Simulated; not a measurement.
# CuO2Ca2Br2, r2SCAN: a self-consistent calculation at fixed positions

Program: an electronic-structure code (development build), plane waves with its own PAW datasets. The cell is strained, with displaced atoms. It was generated, and needn't be a real material.

## Input

Lengths are in Å, energies in eV and positions fractional. Keys for the starting density, mixing and convergence are left out.

```yaml
crystal:
  lattice:
    - [-0.055262, 3.958826, 0.015413]
    - [3.941417, -0.055262, -0.036822]
    - [2.025103, 1.917448, -8.758778]
  atoms:
    - { symbol: Cu, position: [0.006147, 0.978253, 0.997719] }
    - { symbol: O, position: [0.484362, 0.989928, 0.006323] }
    - { symbol: O, position: [0.027143, 0.495956, 0.002938] }
    - { symbol: Ca, position: [0.417705, 0.429552, 0.175238] }
    - { symbol: Ca, position: [0.582894, 0.569642, 0.817266] }
    - { symbol: Br, position: [0.163695, 0.174742, 0.656957] }
    - { symbol: Br, position: [0.835842, 0.865516, 0.338856] }
kpoints:
  mp_grid: { grid: [5, 5, 2], shift: [0.5, 0.5, 0.5] }
magnetization:
  spin_polarized: true
  magnetic_field: -17.62
scf:
  occupations: { method: fermi_dirac, width: 0.0182 }
hamiltonian:
  pseudopotentials: { kind: paw }
  xc: r2scan
basis:
  ecutwfc: 500
```

## Result

- Free energy: -17007.0351 eV per cell, -2429.5764 eV per atom (its zero depends on the PAW datasets)
- Energy extrapolated to zero smearing: -17007.0336 eV per cell
- Valence electrons: 65
- k-points at the start of the run: 25
- Spin: collinear
- Total spin moment of the cell: about -0.3 μB

Electrons near each atom are the smooth valence density's integral over a sphere (radii in Å: Cu 1.40, O 0.95, Ca 1.40, Br 1.40). The spheres may overlap, only waves up to 11 Å⁻¹ are summed, and the values aren't ionic charges. The spin moments are the program's own, from other spheres that don't overlap.

| Atom | Electrons | Spin moment, μB |
|---|---|---|
| Cu 1 | 19.01 | -0.20 |
| O 2 | 5.70 | -0.03 |
| O 3 | 5.70 | -0.03 |
| Ca 4 | 8.44 | 0.00 |
| Ca 5 | 8.39 | 0.00 |
| Br 6 | 6.12 | 0.00 |
| Br 7 | 6.13 | -0.01 |

Long-wave Fourier components of the smooth valence density, as its integral over the cell times exp(-iG·r), in electrons:

| h k l | d, Å | Re | Im |
|---|---|---|---|
| 0 0 1 | 8.747 | 30.9 | -0.02 |
| 0 0 2 | 4.373 | 14.3 | -0.67 |
| 1 0 0 | 3.866 | 8.54 | -1.98 |
| 0 1 1 | 3.859 | 8.60 | 1.82 |
| 1 0 1 | 3.854 | 8.53 | -1.84 |
| 0 1 0 | 3.828 | 8.32 | 1.72 |
| 0 1 2 | 3.293 | 10.9 | 3.31 |
| 1 0 -1 | 3.286 | 8.98 | -2.16 |
| 1 0 2 | 3.263 | 10.0 | -1.30 |
| 0 1 -1 | 3.237 | 8.08 | 3.02 |
| 0 0 3 | 2.916 | 17.8 | -0.70 |
| 1 -1 0 | 2.832 | 20.9 | -1.15 |
| 1 1 1 | 2.754 | 20.3 | 1.47 |
| 1 -1 -1 | 2.709 | 6.22 | -2.57 |

This state isn't known to be the ground state.
